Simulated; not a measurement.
# S4Lu4, r2SCAN: a self-consistent calculation at fixed positions

Program: an electronic-structure code (development build), plane waves with its own PAW datasets. The cell is strained, with displaced atoms. It was generated, and needn't be a real material.

## Input

Lengths are in Å, energies in eV and positions fractional. Keys for the starting density, mixing and convergence are left out.

```yaml
crystal:
  lattice:
    - [-2.897375, 2.618479, 5.266825]
    - [2.541527, -2.725433, 5.142378]
    - [2.610056, 2.56256, -0.1157]
  atoms:
    - { symbol: S, position: [0.238253, 0.251593, 0.005685] }
    - { symbol: S, position: [0.263778, 0.755443, 0.493486] }
    - { symbol: S, position: [0.757753, 0.260235, 0.512568] }
    - { symbol: S, position: [0.749071, 0.753509, 0.998318] }
    - { symbol: Lu, position: [0.998329, 0.996443, 0.987973] }
    - { symbol: Lu, position: [0.995267, 0.498775, 0.506204] }
    - { symbol: Lu, position: [0.504987, 0.008158, 0.503254] }
    - { symbol: Lu, position: [0.491117, 0.49713, 0.006859] }
kpoints:
  mp_grid: { grid: [3, 3, 5], shift: [0.0, 0.0, 0.5] }
magnetization:
  spin_polarized: false
scf:
  occupations: { method: fermi_dirac }
  lower_state_search: "off"
hamiltonian:
  pseudopotentials: { kind: paw }
  xc: r2scan
basis:
  ecutwfc: 500
```

## Result

- Free energy: -62614.2024 eV per cell, -7826.7753 eV per atom (its zero depends on the PAW datasets)
- Energy extrapolated to zero smearing: -62614.1578 eV per cell
- Valence electrons: 124
- k-points at the start of the run: 23
- Spin: not polarised

Electrons near each atom are the smooth valence density's integral over a sphere (radii in Å: S 1.32, Lu 1.40). The spheres may overlap, only waves up to 11 Å⁻¹ are summed, and the values aren't ionic charges.

| Atom | Electrons |
|---|---|
| S 1 | 5.71 |
| S 2 | 5.69 |
| S 3 | 5.73 |
| S 4 | 5.70 |
| Lu 5 | 23.14 |
| Lu 6 | 23.16 |
| Lu 7 | 23.12 |
| Lu 8 | 23.13 |

Long-wave Fourier components of the smooth valence density, as the integral over the cell of the density times exp(-iG·r), in electrons:

| h k l | d, Å | Re | Im |
|---|---|---|---|
| 1 0 0 | 6.242 | 0.19 | 0.38 |
| 0 1 0 | 6.052 | -0.12 | -1.23 |
| 1 1 0 | 5.195 | -0.04 | 1.99 |
| 1 -1 0 | 3.810 | -0.02 | 0.24 |
| 0 0 1 | 3.652 | -0.05 | 1.80 |
| 1 0 -1 | 3.225 | 0.92 | -4.39 |
| 2 1 0 | 3.192 | -0.53 | -4.80 |
| 0 1 -1 | 3.160 | -0.09 | -0.65 |
| 2 0 0 | 3.121 | 58.9 | 2.62 |
| 1 2 0 | 3.115 | -0.13 | 2.52 |
| 0 1 1 | 3.095 | 0.30 | 2.85 |
| 1 0 1 | 3.084 | -0.26 | 0.57 |
| 1 1 -1 | 3.079 | 58.6 | 1.91 |
| 0 2 0 | 3.026 | 58.3 | 0.63 |

This state isn't known to be the ground state.
